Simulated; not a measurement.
# B4Rh, r2SCAN: a self-consistent calculation at fixed positions

Program: an electronic-structure code (development build), plane waves with its own PAW datasets. The system is an isolated atom, molecule or cluster in a periodic box.

## Input

Lengths are in Å, energies in eV and positions fractional. Keys for the starting density, mixing and convergence are left out.

```yaml
crystal:
  lattice:
    - [13.093882, 0.0, 0.0]
    - [0.0, 13.093882, 0.0]
    - [0.0, 0.0, 13.093882]
  atoms:
    - { symbol: B, position: [0.402397523, 0.447515606, 0.611162798] }
    - { symbol: B, position: [0.402397523, 0.552484394, 0.388837202] }
    - { symbol: Rh, position: [0.5, 0.5, 0.5], spin: 1 }
    - { symbol: B, position: [0.604556754, 0.376362266, 0.5] }
    - { symbol: B, position: [0.604556754, 0.623637734, 0.5] }
kpoints:
  mp_grid: { grid: [1, 1, 1], shift: [0.0, 0.0, 0.0] }
magnetization:
  spin_polarized: true
scf:
  occupations: { method: fermi_dirac }
hamiltonian:
  pseudopotentials: { kind: paw }
  xc: r2scan
basis:
  ecutwfc: 500
```

## Result

- Free energy: -7025.1310 eV per cell, -1405.0262 eV per atom (its zero depends on the PAW datasets)
- Energy extrapolated to zero smearing: -7025.0871 eV per cell
- Valence electrons: 29
- k-points at the start of the run: 1
- Spin: collinear
- Total spin moment of the cell: about -3.0 μB

Electrons near each atom are the smooth valence density's integral over a sphere (radii in Å: B 1.15, Rh 1.40). The spheres may overlap, only waves up to 11 Å⁻¹ are summed, and the values aren't ionic charges. The spin moments are the program's own, from other spheres that don't overlap.

| Atom | Electrons | Spin moment, μB |
|---|---|---|
| B 1 | 2.16 | -0.35 |
| B 2 | 2.16 | -0.35 |
| Rh 3 | 16.52 | 0.20 |
| B 4 | 2.10 | -0.38 |
| B 5 | 2.10 | -0.38 |

Long-wave Fourier components of the smooth valence density, as its integral over the cell times exp(-iG·r), in electrons:

| h k l | d, Å | Re | Im |
|---|---|---|---|
| 0 0 1 | 13.094 | -26.6 | 0.00 |
| 0 1 0 | 13.094 | -26.0 | 0.00 |
| 1 0 0 | 13.094 | -25.7 | 0.18 |
| 0 1 1 | 9.259 | 24.9 | 0.00 |
| 0 1 -1 | 9.259 | 22.8 | 0.00 |
| 1 0 1 | 9.259 | 23.8 | -0.93 |
| 1 0 -1 | 9.259 | 23.8 | -0.93 |
| 1 1 0 | 9.259 | 23.3 | 0.63 |
| 1 -1 0 | 9.259 | 23.3 | 0.63 |
| 1 1 1 | 7.560 | -22.5 | -0.54 |
| 1 1 -1 | 7.560 | -20.8 | 0.70 |
| 1 -1 1 | 7.560 | -20.8 | 0.70 |
| 1 -1 -1 | 7.560 | -22.5 | -0.54 |
| 0 0 2 | 6.547 | 21.0 | 0.00 |

This state isn't known to be the ground state.
